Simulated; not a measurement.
# Cu2MnAl, r2SCAN +U with spin-orbit coupling: a self-consistent calculation at fixed positions

Program: an electronic-structure code (development build), plane waves with its own PAW datasets. The cell is a known structure type with other elements put in, then strained and with its atoms displaced. It was generated, and needn't be a real material.

## Input

Lengths are in Å, energies in eV and positions fractional. Keys for the starting density, mixing and convergence are left out.

```yaml
crystal:
  lattice:
    - [-0.004165, 2.847499, 2.828507]
    - [2.816437, -0.012309, 2.836652]
    - [2.806369, 2.845576, -0.002242]
  atoms:
    - { symbol: Cu, position: [0.004322, 0.019174, 0.976433] }
    - { symbol: Mn, position: [0.257833, 0.254613, 0.244004] }
    - { symbol: Cu, position: [0.485824, 0.484682, 0.510303] }
    - { symbol: Al, position: [0.780673, 0.742365, 0.769597] }
kpoints:
  mp_grid: { grid: [6, 6, 6], shift: [0.0, 0.0, 0.5] }
magnetization:
  noncollinear: true
  spin_orbit: true
scf:
  occupations: { method: fermi_dirac }
hamiltonian:
  pseudopotentials: { kind: paw_fr }
  xc: r2scan
  hubbard:
    projectors: all-electron-ortho-atomic
    sites: [{ species: Cu, l: d, u_eff: 7.57 }]
basis:
  ecutwfc: 500
```

## Result

- Free energy: -17699.1788 eV per cell, -4424.7947 eV per atom (its zero depends on the PAW datasets)
- Energy extrapolated to zero smearing: -17699.0937 eV per cell
- Valence electrons: 56
- k-points at the start of the run: 108
- Spin: spinor wavefunctions, with every site's spin moment under 0.01 μB

Electrons near each atom are the smooth valence density's integral over a sphere (radii in Å: Cu 1.40, Mn 1.40, Al 1.40). The spheres may overlap, only waves up to 11 Å⁻¹ are summed, and the values aren't ionic charges.

| Atom | Electrons |
|---|---|
| Cu 1 | 19.13 |
| Mn 2 | 14.84 |
| Cu 3 | 19.13 |
| Al 4 | 2.64 |

Eigenvalues of the Hubbard occupation matrices (spin and orbital together):

- Cu 1 3d: 0.97 0.97 0.97 0.97 0.97 0.97 0.99 0.99 0.99 0.99
- Cu 3 3d: 0.97 0.97 0.97 0.97 0.97 0.97 0.99 0.99 0.99 0.99

Long-wave Fourier components of the smooth valence density, as its integral over the cell times exp(-iG·r), in electrons:

| h k l | d, Å | Re | Im |
|---|---|---|---|
| 0 1 0 | 3.283 | -0.41 | -13.6 |
| 1 0 0 | 3.271 | -0.33 | -12.0 |
| 0 0 1 | 3.268 | 0.39 | -7.02 |
| 1 1 1 | 3.264 | 0.33 | 8.45 |
| 1 0 1 | 2.853 | 18.0 | 2.35 |
| 1 1 0 | 2.834 | 17.7 | 1.39 |
| 0 1 1 | 2.813 | 18.0 | 0.79 |
| 0 1 -1 | 2.014 | 29.7 | -1.73 |
| 1 -1 0 | 2.008 | 30.2 | 0.87 |
| 2 1 1 | 2.007 | 29.9 | 1.47 |
| 1 2 1 | 1.999 | 29.7 | 0.60 |
| 1 1 2 | 1.998 | 29.9 | 2.35 |
| 1 0 -1 | 1.994 | 29.7 | -0.88 |
| 1 -1 1 | 1.721 | -0.22 | -3.39 |

A later search on this cell and these settings reached a lower state, so the state above isn't the ground state.
